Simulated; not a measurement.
# Ca2Sb4O7, r2SCAN: a self-consistent calculation at fixed positions

Program: an electronic-structure code (development build), plane waves with its own PAW datasets. The cell is a crystal's, with a point defect. It was generated, and needn't be a real material.

## Input

Lengths are in Å, energies in eV and positions fractional. Keys for the starting density, mixing and convergence are left out.

```yaml
crystal:
  lattice:
    - [-0.021936, 6.445596, -0.000707]
    - [6.383713, -0.021936, 0.040888]
    - [3.146593, 3.212423, -5.419661]
  atoms:
    - { symbol: Ca, position: [0.399655, 0.098033, 0.751795] }
    - { symbol: Ca, position: [0.621134, 0.889218, 0.223231] }
    - { symbol: Sb, position: [0.468739, 0.481128, 0.002707] }
    - { symbol: Sb, position: [0.027231, 0.553716, 0.451824] }
    - { symbol: Sb, position: [0.010243, 0.476508, 0.002939] }
    - { symbol: Sb, position: [0.996338, 0.988085, 0.49001] }
    - { symbol: O, position: [0.383559, 0.465072, 0.336892] }
    - { symbol: O, position: [0.980675, 0.304207, 0.835268] }
    - { symbol: O, position: [0.777161, 0.17717, 0.330186] }
    - { symbol: O, position: [0.662822, 0.855612, 0.858037] }
    - { symbol: O, position: [0.655765, 0.54548, 0.611407] }
    - { symbol: O, position: [0.041556, 0.758345, 0.113259] }
    - { symbol: O, position: [0.318983, 0.148067, 0.146798] }
kpoints:
  mp_grid: { grid: [3, 3, 4], shift: [0.5, 0.5, 0.5] }
magnetization:
  spin_polarized: false
scf:
  occupations: { method: fermi_dirac }
  lower_state_search: "off"
hamiltonian:
  pseudopotentials: { kind: paw }
  xc: r2scan
total_charge: -1
basis:
  ecutwfc: 500
```

## Result

- Free energy: -33611.0509 eV per cell, -2585.4655 eV per atom (its zero depends on the PAW datasets)
- Energy extrapolated to zero smearing: -33610.9928 eV per cell
- Valence electrons: 123
- k-points at the start of the run: 18
- Spin: not polarised

Electrons near each atom are the smooth valence density's integral over a sphere (radii in Å: Ca 1.40, Sb 1.40, O 0.95). The spheres may overlap, only waves up to 11 Å⁻¹ are summed, and the values aren't ionic charges.

| Atom | Electrons |
|---|---|
| Ca 1 | 8.31 |
| Ca 2 | 8.29 |
| Sb 3 | 13.39 |
| Sb 4 | 13.17 |
| Sb 5 | 13.29 |
| Sb 6 | 13.10 |
| O 7 | 5.65 |
| O 8 | 5.69 |
| O 9 | 5.67 |
| O 10 | 5.66 |
| O 11 | 5.64 |
| O 12 | 5.68 |
| O 13 | 5.81 |

Long-wave Fourier components of the smooth valence density, as its integral over the cell times exp(-iG·r), in electrons:

| h k l | d, Å | Re | Im |
|---|---|---|---|
| 1 0 1 | 5.546 | -18.3 | -9.18 |
| 1 0 0 | 5.545 | 12.1 | 1.17 |
| 0 1 0 | 5.536 | -14.5 | -2.09 |
| 0 1 1 | 5.475 | -9.63 | -2.80 |
| 0 0 1 | 5.439 | 6.15 | -9.62 |
| 1 -1 0 | 4.551 | 2.80 | 3.33 |
| 1 1 1 | 4.520 | 2.31 | -7.92 |
| 1 -1 1 | 3.506 | 0.91 | 6.07 |
| 1 1 0 | 3.492 | -11.8 | 8.59 |
| 1 -1 -1 | 3.475 | -7.33 | 3.09 |
| 1 1 2 | 3.461 | 9.12 | 7.20 |
| 2 0 1 | 3.223 | 5.08 | 5.04 |
| 0 2 1 | 3.192 | -8.01 | 13.9 |
| 0 1 -1 | 3.170 | -14.2 | -2.74 |

This state isn't known to be the ground state.
